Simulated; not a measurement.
# ThGe2Ru2, PBEsol: a self-consistent calculation at fixed positions

Program: an electronic-structure code (development build), plane waves with its own PAW datasets. The cell is a known structure type with other elements put in, at an estimated volume. It was generated, and needn't be a real material.

## Input

Lengths are in Å, energies in eV and positions fractional. Keys for the starting density, mixing and convergence are left out.

```yaml
crystal:
  lattice:
    - [0.0, 4.205743, 0.0]
    - [4.205743, 0.0, 0.0]
    - [2.102872, 2.102872, -5.231297]
  atoms:
    - { symbol: Th, position: [0.0, 0.0, 0.0] }
    - { symbol: Ge, position: [0.378, 0.378, 0.244] }
    - { symbol: Ge, position: [0.622, 0.622, 0.756] }
    - { symbol: Ru, position: [0.75, 0.25, 0.5] }
    - { symbol: Ru, position: [0.25, 0.75, 0.5] }
kpoints:
  mp_grid: { grid: [5, 5, 4], shift: [0.0, 0.0, 0.0] }
magnetization:
  spin_polarized: false
scf:
  occupations: { method: fermi_dirac, width: 0.0223 }
  lower_state_search: "off"
hamiltonian:
  pseudopotentials: { kind: paw }
  xc: pbesol
basis:
  ecutwfc: 420
```

## Result

- Free energy: -33199.3549 eV per cell, -6639.8710 eV per atom (its zero depends on the PAW datasets)
- Energy extrapolated to zero smearing: -33199.3519 eV per cell
- Valence electrons: 72
- k-points at the start of the run: 33
- Spin: not polarised

Electrons near each atom are the smooth valence density's integral over a sphere (radii in Å: Th 1.40, Ge 1.40, Ru 1.40). The spheres may overlap, only waves up to 11 Å⁻¹ are summed, and the values aren't ionic charges.

| Atom | Electrons |
|---|---|
| Th 1 | 8.48 |
| Ge 2 | 13.44 |
| Ge 3 | 13.44 |
| Ru 4 | 15.31 |
| Ru 5 | 15.31 |

Long-wave Fourier components of the smooth valence density, as its integral over the cell times exp(-iG·r), in electrons:

| h k l | d, Å | Re | Im |
|---|---|---|---|
| 0 0 1 | 5.231 | -18.1 | 0.00 |
| 0 1 0 | 3.902 | -9.98 | 0.00 |
| 1 0 0 | 3.902 | -9.98 | 0.00 |
| 0 1 1 | 3.902 | -9.98 | 0.00 |
| 1 0 1 | 3.902 | -9.98 | 0.00 |
| 1 1 1 | 2.974 | 3.76 | 0.00 |
| 1 -1 0 | 2.974 | 3.76 | 0.00 |
| 0 1 -1 | 2.685 | 14.9 | 0.00 |
| 1 0 -1 | 2.685 | 14.9 | 0.00 |
| 0 1 2 | 2.685 | 14.9 | 0.00 |
| 1 0 2 | 2.685 | 14.9 | 0.00 |
| 0 0 2 | 2.616 | 1.53 | 0.00 |
| 1 1 0 | 2.585 | 19.8 | 0.00 |
| 1 1 2 | 2.585 | 19.8 | 0.00 |

This state isn't known to be the ground state.
